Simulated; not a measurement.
# Ge8Ce4, PBE: a self-consistent calculation at fixed positions

Program: an electronic-structure code (development build), plane waves with its own PAW datasets. The cell matches entry 1529991 of the Crystallography Open Database, at 1.006 times its volume per atom.

## Input

Lengths are in Å, energies in eV and positions fractional. Keys for the starting density, mixing and convergence are left out.

```yaml
crystal:
  lattice:
    - [0.0, 4.21843934, 0.0]
    - [2.10921967, -2.10921967, 7.10521457]
    - [-4.21843934, 0.0, 14.21042914]
  atoms:
    - { symbol: Ge, position: [0.2075, 0.415, 0.2075] }
    - { symbol: Ge, position: [0.7075, 0.415, 0.7075] }
    - { symbol: Ge, position: [0.3325, 0.665, 0.8325] }
    - { symbol: Ge, position: [0.8325, 0.665, 0.3325] }
    - { symbol: Ge, position: [0.4175, 0.835, 0.9175] }
    - { symbol: Ge, position: [0.9175, 0.835, 0.4175] }
    - { symbol: Ge, position: [0.2925, 0.585, 0.2925] }
    - { symbol: Ge, position: [0.7925, 0.585, 0.7925] }
    - { symbol: Ce, position: [0.0, 0.0, 0.0] }
    - { symbol: Ce, position: [0.5, 0.0, 0.5] }
    - { symbol: Ce, position: [0.125, 0.25, 0.625] }
    - { symbol: Ce, position: [0.625, 0.25, 0.125] }
kpoints:
  mp_grid: { grid: [5, 5, 3], shift: [0.0, 0.5, 0.5] }
magnetization:
  spin_polarized: true
scf:
  occupations: { method: fermi_dirac, width: 0.0991 }
hamiltonian:
  pseudopotentials: { kind: paw }
  xc: pbe
basis:
  ecutwfc: 420
```

## Result

- Free energy: -60668.7654 eV per cell, -5055.7305 eV per atom (its zero depends on the PAW datasets)
- Energy extrapolated to zero smearing: -60668.3971 eV per cell
- Valence electrons: 160
- k-points at the start of the run: 24
- Spin: collinear
- Total spin moment of the cell: about 2.3 μB

Electrons near each atom are the smooth valence density's integral over a sphere (radii in Å: Ge 1.40, Ce 1.40). The spheres may overlap, only waves up to 11 Å⁻¹ are summed, and the values aren't ionic charges. The spin moments are the program's own, from other spheres that don't overlap.

| Atom | Electrons | Spin moment, μB |
|---|---|---|
| Ge 1 | 13.28 | 0.00 |
| Ge 2 | 13.28 | 0.00 |
| Ge 3 | 13.28 | 0.00 |
| Ge 4 | 13.28 | 0.00 |
| Ge 5 | 13.28 | 0.00 |
| Ge 6 | 13.28 | 0.00 |
| Ge 7 | 13.28 | 0.00 |
| Ge 8 | 13.28 | 0.00 |
| Ce 9 | 9.43 | 0.52 |
| Ce 10 | 9.43 | 0.52 |
| Ce 11 | 9.43 | 0.52 |
| Ce 12 | 9.43 | 0.52 |

Long-wave Fourier components of the smooth valence density, as its integral over the cell times exp(-iG·r), in electrons:

| h k l | d, Å | Re | Im |
|---|---|---|---|
| 0 0 2 | 4.044 | -24.8 | 24.8 |
| 0 1 0 | 4.044 | -24.8 | 24.8 |
| 1 0 1 | 4.044 | -24.8 | -24.8 |
| 1 -1 -1 | 4.044 | -24.8 | 24.8 |
| 0 2 4 | 3.553 | -21.9 | 0.00 |
| 0 1 4 | 3.150 | 11.0 | 11.0 |
| 0 2 2 | 3.150 | 11.0 | 11.0 |
| 1 1 3 | 3.150 | 11.0 | -11.0 |
| 1 -2 -3 | 3.150 | 11.0 | 11.0 |
| 1 0 3 | 2.750 | 50.7 | 0.00 |
| 1 1 1 | 2.750 | 50.7 | 0.00 |
| 1 -2 -1 | 2.750 | 50.7 | 0.00 |
| 1 -1 -3 | 2.750 | 50.7 | 0.00 |
| 0 2 6 | 2.357 | 34.9 | -34.9 |

This state isn't known to be the ground state. An open f shell has many self-consistent states, and a run often ends in a higher one.
